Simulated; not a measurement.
# Sn4Ga2Nb10, PBE: a self-consistent calculation at fixed positions

Program: an electronic-structure code (development build), plane waves with its own PAW datasets. The cell is disordered. It was generated, and needn't be a real material.

## Input

Lengths are in Å, energies in eV and positions fractional. Keys for the starting density, mixing and convergence are left out.

```yaml
crystal:
  lattice:
    - [6.147379, 0.192241, -0.334652]
    - [0.306919, 8.112278, 0.848565]
    - [-0.373231, 0.542711, 6.532234]
  atoms:
    - { symbol: Sn, position: [0.581395, 0.202579, 0.703808] }
    - { symbol: Sn, position: [0.024025, 0.037986, 0.218008] }
    - { symbol: Sn, position: [0.451181, 0.7717, 0.986032] }
    - { symbol: Sn, position: [0.360828, 0.142776, 0.045887] }
    - { symbol: Ga, position: [0.294801, 0.945743, 0.538921] }
    - { symbol: Ga, position: [0.670956, 0.899738, 0.718059] }
    - { symbol: Nb, position: [0.026983, 0.047186, 0.79874] }
    - { symbol: Nb, position: [0.432814, 0.53793, 0.33579] }
    - { symbol: Nb, position: [0.614681, 0.895853, 0.319756] }
    - { symbol: Nb, position: [0.690383, 0.240366, 0.305937] }
    - { symbol: Nb, position: [0.167478, 0.265765, 0.448823] }
    - { symbol: Nb, position: [0.955223, 0.440859, 0.041757] }
    - { symbol: Nb, position: [0.473302, 0.456896, 0.902366] }
    - { symbol: Nb, position: [0.094391, 0.70585, 0.743223] }
    - { symbol: Nb, position: [0.001806, 0.69933, 0.283866] }
    - { symbol: Nb, position: [0.838318, 0.458911, 0.601852] }
kpoints:
  mp_grid: { grid: [3, 3, 3], shift: [0.0, 0.5, 0.0] }
magnetization:
  spin_polarized: false
scf:
  occupations: { method: fermi_dirac }
  lower_state_search: "off"
hamiltonian:
  pseudopotentials: { kind: paw }
  xc: pbe
basis:
  ecutwfc: 420
```

## Result

- Free energy: -77174.5852 eV per cell, -4823.4116 eV per atom (its zero depends on the PAW datasets)
- Energy extrapolated to zero smearing: -77174.2993 eV per cell
- Valence electrons: 212
- k-points at the start of the run: 14
- Spin: not polarised

Electrons near each atom are the smooth valence density's integral over a sphere (radii in Å: Sn 1.40, Ga 1.40, Nb 1.40). The spheres may overlap, only waves up to 11 Å⁻¹ are summed, and the values aren't ionic charges.

| Atom | Electrons |
|---|---|
| Sn 1 | 12.70 |
| Sn 2 | 12.77 |
| Sn 3 | 12.67 |
| Sn 4 | 12.72 |
| Ga 5 | 12.54 |
| Ga 6 | 12.50 |
| Nb 7 | 11.44 |
| Nb 8 | 11.29 |
| Nb 9 | 11.49 |
| Nb 10 | 11.49 |
| Nb 11 | 11.46 |
| Nb 12 | 11.26 |
| Nb 13 | 11.35 |
| Nb 14 | 11.35 |
| Nb 15 | 11.29 |
| Nb 16 | 11.38 |

Long-wave Fourier components of the smooth valence density, as its integral over the cell times exp(-iG·r), in electrons:

| h k l | d, Å | Re | Im |
|---|---|---|---|
| 0 1 0 | 7.995 | 15.4 | -6.14 |
| 0 0 1 | 6.406 | -4.47 | -0.78 |
| 1 0 0 | 6.101 | -7.09 | -3.84 |
| 0 1 1 | 5.545 | -9.47 | 6.10 |
| 1 1 0 | 5.061 | 1.14 | -4.65 |
| 1 0 -1 | 4.715 | -2.61 | -0.76 |
| 1 -1 0 | 4.664 | -7.99 | -8.37 |
| 0 1 -1 | 4.588 | -2.05 | -1.21 |
| 1 -1 -1 | 4.203 | -0.55 | 13.7 |
| 1 0 1 | 4.171 | -9.87 | -11.2 |
| 1 1 1 | 4.011 | -1.12 | -1.35 |
| 0 2 0 | 3.998 | 7.11 | 4.40 |
| 1 1 -1 | 3.933 | 8.09 | -1.63 |
| 0 2 1 | 3.728 | -8.72 | -7.35 |

This state isn't known to be the ground state.
